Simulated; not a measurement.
# Ba2Co2S4, a composed functional: a self-consistent calculation at fixed positions

Program: an electronic-structure code (development build), plane waves with its own PAW datasets. The cell is disordered. It was generated, and needn't be a real material.

## Input

Lengths are in Å, energies in eV and positions fractional. Keys for the starting density, mixing and convergence are left out.

```yaml
crystal:
  lattice:
    - [5.641851, -0.264348, -0.590176]
    - [0.204435, 6.640632, 0.782355]
    - [-0.083015, 0.430899, 5.60624]
  atoms:
    - { symbol: Ba, position: [0.159489, 0.759896, 0.925578] }
    - { symbol: Ba, position: [0.97695, 0.154706, 0.338046] }
    - { symbol: Co, position: [0.786827, 0.365928, 0.771557] }
    - { symbol: Co, position: [0.444528, 0.840738, 0.439103] }
    - { symbol: S, position: [0.667698, 0.988078, 0.793504] }
    - { symbol: S, position: [0.670558, 0.580645, 0.072742] }
    - { symbol: S, position: [0.48834, 0.349089, 0.390791] }
    - { symbol: S, position: [0.857118, 0.683115, 0.444161] }
kpoints:
  mp_grid: { grid: [3, 3, 4], shift: [0.0, 0.0, 0.0] }
magnetization:
  spin_polarized: false
scf:
  occupations: { method: fermi_dirac }
  lower_state_search: "off"
hamiltonian:
  pseudopotentials: { kind: paw }
  xc: { exchange: r2scan, correlation: pbe }
basis:
  ecutwfc: 500
```

## Result

- Free energy: -25812.8102 eV per cell, -3226.6013 eV per atom (its zero depends on the PAW datasets)
- Energy extrapolated to zero smearing: -25812.6263 eV per cell
- Valence electrons: 78
- k-points at the start of the run: 19
- Spin: not polarised

Electrons near each atom are the smooth valence density's integral over a sphere (radii in Å: Ba 1.40, Co 1.39, S 1.32). The spheres may overlap, only waves up to 11 Å⁻¹ are summed, and the values aren't ionic charges.

| Atom | Electrons |
|---|---|
| Ba 1 | 7.38 |
| Ba 2 | 7.37 |
| Co 3 | 16.15 |
| Co 4 | 16.05 |
| S 5 | 5.25 |
| S 6 | 5.23 |
| S 7 | 5.18 |
| S 8 | 5.28 |

Long-wave Fourier components of the smooth valence density, as its integral over the cell times exp(-iG·r), in electrons:

| h k l | d, Å | Re | Im |
|---|---|---|---|
| 0 1 0 | 6.565 | -1.58 | 6.18 |
| 1 0 0 | 5.636 | -6.86 | 16.7 |
| 0 0 1 | 5.479 | -12.3 | 4.71 |
| 0 1 1 | 4.666 | -0.47 | -11.7 |
| 1 -1 0 | 4.286 | -20.3 | -1.57 |
| 1 1 0 | 4.267 | 9.53 | -23.3 |
| 1 0 -1 | 4.185 | 25.2 | -2.26 |
| 0 1 -1 | 3.861 | -17.0 | 2.55 |
| 1 -1 -1 | 3.794 | -4.86 | 7.12 |
| 1 0 1 | 3.715 | -2.82 | 9.19 |
| 1 1 1 | 3.423 | 7.12 | 15.3 |
| 1 1 -1 | 3.313 | 5.79 | 2.62 |
| 0 2 0 | 3.282 | -10.8 | 20.5 |
| 0 2 1 | 3.087 | -5.15 | -5.69 |

This state isn't known to be the ground state.
